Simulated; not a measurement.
# Ti2O4, revPBE0: a self-consistent calculation at fixed positions

Program: an electronic-structure code (development build), plane waves with its own PAW datasets. The cell is strained, with displaced atoms. It was generated, and needn't be a real material.

## Input

Lengths are in Å, energies in eV and positions fractional. Keys for the starting density, mixing and convergence are left out.

```yaml
crystal:
  lattice:
    - [-1.80043008, 1.90100236, 4.7376734]
    - [1.78882942, -1.75929548, 4.67673728]
    - [1.8765989, 1.8354643, -4.68134827]
  atoms:
    - { symbol: Ti, position: [0.99378282, 0.98946496, 0.98796683], spin: 1.0 }
    - { symbol: Ti, position: [0.75871569, 0.24355795, 0.50156908], spin: 1.0 }
    - { symbol: O, position: [0.20675557, 0.20230477, 0.03477915], spin: 0.0 }
    - { symbol: O, position: [0.92150813, 0.43604714, 0.49480724], spin: 0.0 }
    - { symbol: O, position: [0.58643785, 0.04759138, 0.47473338], spin: 0.0 }
    - { symbol: O, position: [0.85482843, 0.83777682, 0.06007457], spin: 0.0 }
kpoints:
  mp_grid: { grid: [3, 3, 4], shift: [0, 0, 0] }
magnetization:
  spin_polarized: true
scf:
  occupations: { method: gaussian, width: 0.0214 }
hamiltonian:
  pseudopotentials: { kind: paw }
  xc: revpbe0
basis:
  ecutwfc: 420
```

## Result

The hybrid ran on the mesh above. Its free energy and density were then corrected to a 5×5×7 mesh, by adding the change that a revPBE run showed between the two meshes.

- Free energy: -7280.6898 eV per cell, -1213.4483 eV per atom (its zero depends on the PAW datasets)
- Valence electrons: 48
- k-points at the start of the run: 19
- Spin: collinear, with every site's spin moment under 0.01 μB

Electrons near each atom are the smooth valence density's integral over a sphere (radii in Å: Ti 1.40, O 0.95). The spheres may overlap, only waves up to 11 Å⁻¹ are summed, and the values aren't ionic charges.

| Atom | Electrons |
|---|---|
| Ti 1 | 12.75 |
| Ti 2 | 13.68 |
| O 3 | 5.93 |
| O 4 | 6.01 |
| O 5 | 6.04 |
| O 6 | 6.00 |

Long-wave Fourier components of the smooth valence density, as its integral over the cell times exp(-iG·r), in electrons:

| h k l | d, Å | Re | Im |
|---|---|---|---|
| 1 1 -1 | 4.706 | -1.09 | 0.00 |
| 1 0 0 | 3.506 | 12.9 | 12.3 |
| 0 1 -1 | 3.434 | 10.9 | 12.2 |
| 1 0 -1 | 3.418 | 10.4 | -13.1 |
| 0 1 0 | 3.410 | 12.2 | -11.1 |
| 0 0 1 | 2.670 | -0.39 | -2.71 |
| 1 -1 0 | 2.562 | 0.12 | 0.51 |
| 2 1 -1 | 2.438 | -1.01 | 3.81 |
| 2 1 -2 | 2.387 | -2.44 | -2.34 |
| 1 2 -1 | 2.379 | -1.74 | 0.10 |
| 1 2 -2 | 2.367 | -0.04 | 0.67 |
| 2 2 -2 | 2.353 | 8.82 | 0.59 |
| 1 1 0 | 2.342 | 2.16 | 1.89 |
| 1 1 -2 | 2.304 | 2.05 | -1.06 |

This state isn't known to be the ground state. A hybrid can settle in a wrong state on a partly filled d or f shell, so these values are doubtful.
